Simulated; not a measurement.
# F2Eu2Cu2S2, PBE: a self-consistent calculation at fixed positions

Program: an electronic-structure code (development build), plane waves with its own PAW datasets. The cell is strained, with displaced atoms. It was generated, and needn't be a real material.

## Input

Lengths are in Å, energies in eV and positions fractional. Keys for the starting density, mixing and convergence are left out.

```yaml
crystal:
  lattice:
    - [3.95955, -0.000174, -0.0055]
    - [-0.000174, 3.972795, -0.008454]
    - [-0.012036, -0.018501, 8.732342]
  atoms:
    - { symbol: F, position: [0.289084, 0.743018, 0.487846], spin: 0.0 }
    - { symbol: F, position: [0.718706, 0.228786, 0.48134], spin: 0.0 }
    - { symbol: Eu, position: [0.241375, 0.260093, 0.210261], spin: 7.0 }
    - { symbol: Eu, position: [0.758202, 0.762912, 0.825436], spin: -7.0 }
    - { symbol: Cu, position: [0.253983, 0.74545, 0.026], spin: 1.0 }
    - { symbol: Cu, position: [0.7968, 0.248993, 0.003295], spin: -1.0 }
    - { symbol: S, position: [0.240414, 0.266368, 0.677921], spin: 0.0 }
    - { symbol: S, position: [0.783033, 0.792581, 0.3677], spin: 0.0 }
kpoints:
  mp_grid: { grid: [5, 5, 2], shift: [0.0, 0.5, 0.0] }
magnetization:
  spin_polarized: true
scf:
  occupations: { method: cold, width: 0.2283 }
hamiltonian:
  pseudopotentials: { kind: paw }
  xc: pbe
basis:
  ecutwfc: 420
```

## Result

- Free energy: -34199.7671 eV per cell, -4274.9709 eV per atom (its zero depends on the PAW datasets)
- Energy extrapolated to zero smearing: -34199.8532 eV per cell
- Valence electrons: 98
- k-points at the start of the run: 26
- Spin: collinear
- Total spin moment of the cell: about -0.2 μB

Electrons near each atom are the smooth valence density's integral over a sphere (radii in Å: F 0.96, Eu 1.40, Cu 1.40, S 1.32). The spheres may overlap, only waves up to 11 Å⁻¹ are summed, and the values aren't ionic charges. The spin moments are the program's own, from other spheres that don't overlap.

| Atom | Electrons | Spin moment, μB |
|---|---|---|
| F 1 | 6.59 | -0.10 |
| F 2 | 6.59 | -0.01 |
| Eu 3 | 14.98 | 6.44 |
| Eu 4 | 14.97 | -6.39 |
| Cu 5 | 18.69 | 0.01 |
| Cu 6 | 18.72 | -0.01 |
| S 7 | 5.07 | 0.13 |
| S 8 | 5.08 | -0.15 |

Long-wave Fourier components of the smooth valence density, as its integral over the cell times exp(-iG·r), in electrons:

| h k l | d, Å | Re | Im |
|---|---|---|---|
| 0 0 1 | 8.732 | 27.8 | -4.96 |
| 0 0 2 | 4.366 | 23.3 | 1.23 |
| 0 1 0 | 3.973 | 0.98 | -0.18 |
| 1 0 0 | 3.959 | 3.89 | -0.88 |
| 0 1 -1 | 3.622 | 12.2 | 0.89 |
| 0 1 1 | 3.610 | -14.2 | 1.82 |
| 1 0 -1 | 3.610 | 23.8 | 1.39 |
| 1 0 1 | 3.602 | -10.5 | 1.01 |
| 0 1 -2 | 2.945 | 12.3 | 1.57 |
| 1 0 -2 | 2.937 | 21.7 | 4.19 |
| 0 1 2 | 2.932 | -11.8 | 5.48 |
| 1 0 2 | 2.929 | -20.3 | 4.23 |
| 0 0 3 | 2.911 | 5.33 | -7.20 |
| 1 -1 0 | 2.805 | -15.2 | 7.90 |

This state isn't known to be the ground state.
